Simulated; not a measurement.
# NiO, PBE0: a self-consistent calculation at fixed positions

Program: an electronic-structure code (development build), plane waves with its own PAW datasets. The cell is a known structure type with other elements put in, at an estimated volume. It was generated, and needn't be a real material.

## Input

Lengths are in Å, energies in eV and positions fractional. Keys for the starting density, mixing and convergence are left out.

```yaml
crystal:
  lattice:
    - [0.0, 1.943017, 1.943017]
    - [1.943017, 0.0, 1.943017]
    - [1.943017, 1.943017, 0.0]
  atoms:
    - { symbol: Ni, position: [0.0, 0.0, 0.0], spin: 2.0 }
    - { symbol: O, position: [0.5, 0.5, 0.5], spin: 0.0 }
kpoints:
  mp_grid: { grid: [8, 8, 8], shift: [0, 0, 0] }
magnetization:
  spin_polarized: true
scf:
  occupations: { method: fermi_dirac, width: 0.1039 }
hamiltonian:
  pseudopotentials: { kind: paw }
  xc: pbe0
basis:
  ecutwfc: 420
```

## Result

- Free energy: -6404.6718 eV per cell, -3202.3359 eV per atom (its zero depends on the PAW datasets)
- Energy extrapolated to zero smearing: -6404.6718 eV per cell
- Valence electrons: 24
- k-points at the start of the run: 29
- Spin: collinear
- Total spin moment of the cell: about 2.0 μB

Electrons near each atom are the smooth valence density's integral over a sphere (radii in Å: Ni 1.38, O 0.95). The spheres may overlap, only waves up to 11 Å⁻¹ are summed, and the values aren't ionic charges. The spin moments are the program's own, from other spheres that don't overlap.

| Atom | Electrons | Spin moment, μB |
|---|---|---|
| Ni 1 | 18.76 | 1.67 |
| O 2 | 5.98 | 0.28 |

Long-wave Fourier components of the smooth valence density, as its integral over the cell times exp(-iG·r), in electrons:

| h k l | d, Å | Re | Im |
|---|---|---|---|
| 0 1 0 | 2.244 | 7.92 | 0.00 |
| 1 0 0 | 2.244 | 7.92 | 0.00 |
| 1 1 1 | 2.244 | 7.92 | 0.00 |
| 0 0 1 | 2.244 | 7.92 | 0.00 |
| 0 1 1 | 1.943 | 13.2 | 0.00 |
| 1 0 1 | 1.943 | 13.2 | 0.00 |
| 1 1 0 | 1.943 | 13.2 | 0.00 |
| 0 1 -1 | 1.374 | 8.50 | 0.00 |
| 1 0 -1 | 1.374 | 8.50 | 0.00 |
| 1 1 2 | 1.374 | 8.50 | 0.00 |
| 1 2 1 | 1.374 | 8.50 | 0.00 |
| 1 -1 0 | 1.374 | 8.50 | 0.00 |
| 2 1 1 | 1.374 | 8.50 | 0.00 |
| 1 2 2 | 1.172 | 4.50 | 0.00 |

This state isn't known to be the ground state.
